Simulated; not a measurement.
# Br4Zn8N4, r2SCAN: a self-consistent calculation at fixed positions

Program: an electronic-structure code (development build), plane waves with its own PAW datasets. The cell is strained, with displaced atoms. It was generated, and needn't be a real material.

## Input

Lengths are in Å, energies in eV and positions fractional. Keys for the starting density, mixing and convergence are left out.

```yaml
crystal:
  lattice:
    - [6.195342, 0.158919, 0.158106]
    - [0.195393, 7.661084, 0.146797]
    - [0.154853, 0.116938, 5.919684]
  atoms:
    - { symbol: Br, position: [0.417823, 0.378983, 0.376261] }
    - { symbol: Br, position: [0.57373, 0.620624, 0.875707] }
    - { symbol: Br, position: [0.077523, 0.878291, 0.873154] }
    - { symbol: Br, position: [0.919763, 0.115852, 0.374222] }
    - { symbol: Zn, position: [0.63384, 0.684545, 0.349849] }
    - { symbol: Zn, position: [0.374567, 0.31787, 0.845427] }
    - { symbol: Zn, position: [0.868607, 0.18174, 0.838947] }
    - { symbol: Zn, position: [0.135421, 0.822514, 0.348943] }
    - { symbol: Zn, position: [0.482338, 0.96818, 0.655755] }
    - { symbol: Zn, position: [0.523152, 0.033458, 0.155623] }
    - { symbol: Zn, position: [0.017473, 0.468846, 0.154426] }
    - { symbol: Zn, position: [0.977316, 0.532985, 0.660467] }
    - { symbol: "N", position: [0.429023, 0.875937, 0.373956] }
    - { symbol: "N", position: [0.566422, 0.12006, 0.870905] }
    - { symbol: "N", position: [0.06813, 0.375845, 0.875768] }
    - { symbol: "N", position: [0.928953, 0.623488, 0.371892] }
kpoints:
  mp_grid: { grid: [3, 3, 3], shift: [0.0, 0.5, 0.0] }
magnetization:
  spin_polarized: false
scf:
  occupations: { method: fermi_dirac, width: 0.0154 }
  lower_state_search: "off"
hamiltonian:
  pseudopotentials: { kind: paw }
  xc: r2scan
basis:
  ecutwfc: 500
```

## Result

- Free energy: -39323.7904 eV per cell, -2457.7369 eV per atom (its zero depends on the PAW datasets)
- Energy extrapolated to zero smearing: -39323.7904 eV per cell
- Valence electrons: 144
- k-points at the start of the run: 14
- Spin: not polarised

Electrons near each atom are the smooth valence density's integral over a sphere (radii in Å: Br 1.40, Zn 1.40, N 1.02). The spheres may overlap, only waves up to 11 Å⁻¹ are summed, and the values aren't ionic charges.

| Atom | Electrons |
|---|---|
| Br 1 | 6.12 |
| Br 2 | 6.13 |
| Br 3 | 6.14 |
| Br 4 | 6.15 |
| Zn 5 | 11.70 |
| Zn 6 | 11.65 |
| Zn 7 | 11.44 |
| Zn 8 | 11.51 |
| Zn 9 | 11.70 |
| Zn 10 | 11.97 |
| Zn 11 | 11.91 |
| Zn 12 | 11.92 |
| N 13 | 5.06 |
| N 14 | 5.08 |
| N 15 | 5.06 |
| N 16 | 5.05 |

Long-wave Fourier components of the smooth valence density, as its integral over the cell times exp(-iG·r), in electrons:

| h k l | d, Å | Re | Im |
|---|---|---|---|
| 0 1 0 | 7.649 | 0.62 | 0.18 |
| 1 0 0 | 6.183 | -0.41 | 0.69 |
| 0 0 1 | 5.911 | -0.48 | 0.79 |
| 1 1 0 | 4.930 | -26.6 | 0.15 |
| 0 1 1 | 4.763 | 21.9 | -24.7 |
| 1 -1 0 | 4.696 | -26.6 | -0.38 |
| 0 1 -1 | 4.596 | -23.4 | -23.9 |
| 1 0 1 | 4.384 | -0.25 | -0.17 |
| 1 0 -1 | 4.169 | 0.44 | 0.00 |
| 1 1 1 | 3.911 | -5.71 | 9.26 |
| 0 2 0 | 3.825 | 11.5 | 0.18 |
| 1 -1 1 | 3.705 | -5.59 | 7.86 |
| 1 1 -1 | 3.672 | 4.91 | 8.50 |
| 1 -1 -1 | 3.650 | 4.47 | 8.43 |

This state isn't known to be the ground state.
